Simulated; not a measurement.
# Na8O8C7N8, a composed functional: a self-consistent calculation at fixed positions

Program: an electronic-structure code (development build), plane waves with its own PAW datasets. The cell is a crystal's, with a point defect. It was generated, and needn't be a real material.

## Input

Lengths are in Å, energies in eV and positions fractional. Keys for the starting density, mixing and convergence are left out.

```yaml
crystal:
  lattice:
    - [2.333278, -4.782661, -3.076495]
    - [0.102939, 3.756718, -6.12446]
    - [8.802303, 4.981251, 3.015802]
  atoms:
    - { symbol: Na, position: [0.248409, 0.24627, 0.246382] }
    - { symbol: Na, position: [0.251238, 0.748403, 0.250332] }
    - { symbol: Na, position: [0.750867, 0.002165, 0.250926] }
    - { symbol: Na, position: [0.749941, 0.250211, 0.746633] }
    - { symbol: Na, position: [0.752432, 0.497664, 0.24963] }
    - { symbol: Na, position: [0.749737, 0.745347, 0.750872] }
    - { symbol: Na, position: [0.248251, 0.996142, 0.749779] }
    - { symbol: Na, position: [0.248601, 0.497272, 0.750352] }
    - { symbol: O, position: [0.456827, 0.000302, 0.377542] }
    - { symbol: O, position: [0.459854, 0.503097, 0.37861] }
    - { symbol: O, position: [0.95924, 0.000563, 0.879286] }
    - { symbol: O, position: [0.956805, 0.249652, 0.378186] }
    - { symbol: O, position: [0.958323, 0.502528, 0.878589] }
    - { symbol: O, position: [0.962799, 0.754266, 0.380562] }
    - { symbol: O, position: [0.457757, 0.250264, 0.877584] }
    - { symbol: O, position: [0.459221, 0.749246, 0.878839] }
    - { symbol: C, position: [0.499193, 0.996462, 0.493533] }
    - { symbol: C, position: [0.498013, 0.494986, 0.494185] }
    - { symbol: C, position: [0.999371, 0.001284, 0.993955] }
    - { symbol: C, position: [0.995939, 0.249408, 0.491709] }
    - { symbol: C, position: [0.999771, 0.498184, 0.991616] }
    - { symbol: C, position: [0.496235, 0.25214, 0.993744] }
    - { symbol: C, position: [0.499886, 0.748416, 0.991974] }
    - { symbol: "N", position: [0.538721, 0.251896, 0.112934] }
    - { symbol: "N", position: [0.537473, 0.748288, 0.113035] }
    - { symbol: "N", position: [0.038482, 0.998862, 0.113111] }
    - { symbol: "N", position: [0.034906, 0.253501, 0.610421] }
    - { symbol: "N", position: [0.032289, 0.503002, 0.110918] }
    - { symbol: "N", position: [0.03983, 0.750407, 0.613483] }
    - { symbol: "N", position: [0.536233, 0.998315, 0.612295] }
    - { symbol: "N", position: [0.536129, 0.50136, 0.61282] }
kpoints:
  mp_grid: { grid: [3, 3, 2], shift: [0.0, 0.0, 0.0] }
magnetization:
  spin_polarized: false
scf:
  occupations: { method: methfessel_paxton, width: 0.0707 }
  lower_state_search: "off"
hamiltonian:
  pseudopotentials: { kind: paw }
  xc: { exchange: r2scan, correlation: pbe }
basis:
  ecutwfc: 500
```

## Result

- Free energy: -21298.2428 eV per cell, -687.0401 eV per atom (its zero depends on the PAW datasets)
- Energy extrapolated to zero smearing: -21298.2390 eV per cell
- Valence electrons: 188
- k-points at the start of the run: 10
- Spin: not polarised

Electrons near each atom are the smooth valence density's integral over a sphere (radii in Å: Na 1.40, O 0.95, C 1.06, N 1.02). The spheres may overlap, only waves up to 11 Å⁻¹ are summed, and the values aren't ionic charges.

| Atom | Electrons |
|---|---|
| Na 1 | 8.27 |
| Na 2 | 8.29 |
| Na 3 | 8.28 |
| Na 4 | 8.28 |
| Na 5 | 8.29 |
| Na 6 | 8.29 |
| Na 7 | 8.28 |
| Na 8 | 8.29 |
| O 9 | 6.05 |
| O 10 | 6.06 |
| O 11 | 6.09 |
| O 12 | 6.10 |
| O 13 | 6.12 |
| O 14 | 5.29 |
| O 15 | 6.06 |
| O 16 | 6.12 |
| C 17 | 5.43 |
| C 18 | 5.45 |
| C 19 | 5.51 |
| C 20 | 5.56 |
| C 21 | 5.58 |
| C 22 | 5.42 |
| C 23 | 5.52 |
| N 24 | 5.26 |
| N 25 | 5.21 |
| N 26 | 5.26 |
| N 27 | 5.26 |
| N 28 | 5.25 |
| N 29 | 4.16 |
| N 30 | 5.26 |
| N 31 | 5.26 |

Long-wave Fourier components of the smooth valence density, as the integral over the cell of the density times exp(-iG·r), in electrons:

| h k l | d, Å | Re | Im |
|---|---|---|---|
| 0 0 1 | 10.352 | 3.68 | 0.01 |
| 0 1 0 | 7.182 | -0.28 | -3.37 |
| 1 0 0 | 6.028 | -2.98 | 0.01 |
| 0 1 1 | 5.958 | -0.64 | 2.63 |
| 0 1 -1 | 5.845 | -0.05 | 3.90 |
| 1 0 -1 | 5.714 | 3.20 | -0.09 |
| 0 0 2 | 5.176 | -33.4 | 8.88 |
| 1 0 1 | 4.818 | 3.08 | -0.41 |
| 1 1 0 | 4.684 | 0.76 | -3.85 |
| 1 -1 0 | 4.553 | -0.31 | 2.69 |
| 1 1 -1 | 4.506 | -0.48 | 3.46 |
| 1 -1 -1 | 4.437 | 0.63 | -3.50 |
| 1 0 -2 | 4.368 | -2.75 | -0.18 |
| 0 1 2 | 4.240 | -0.85 | -2.19 |

This state isn't known to be the ground state.
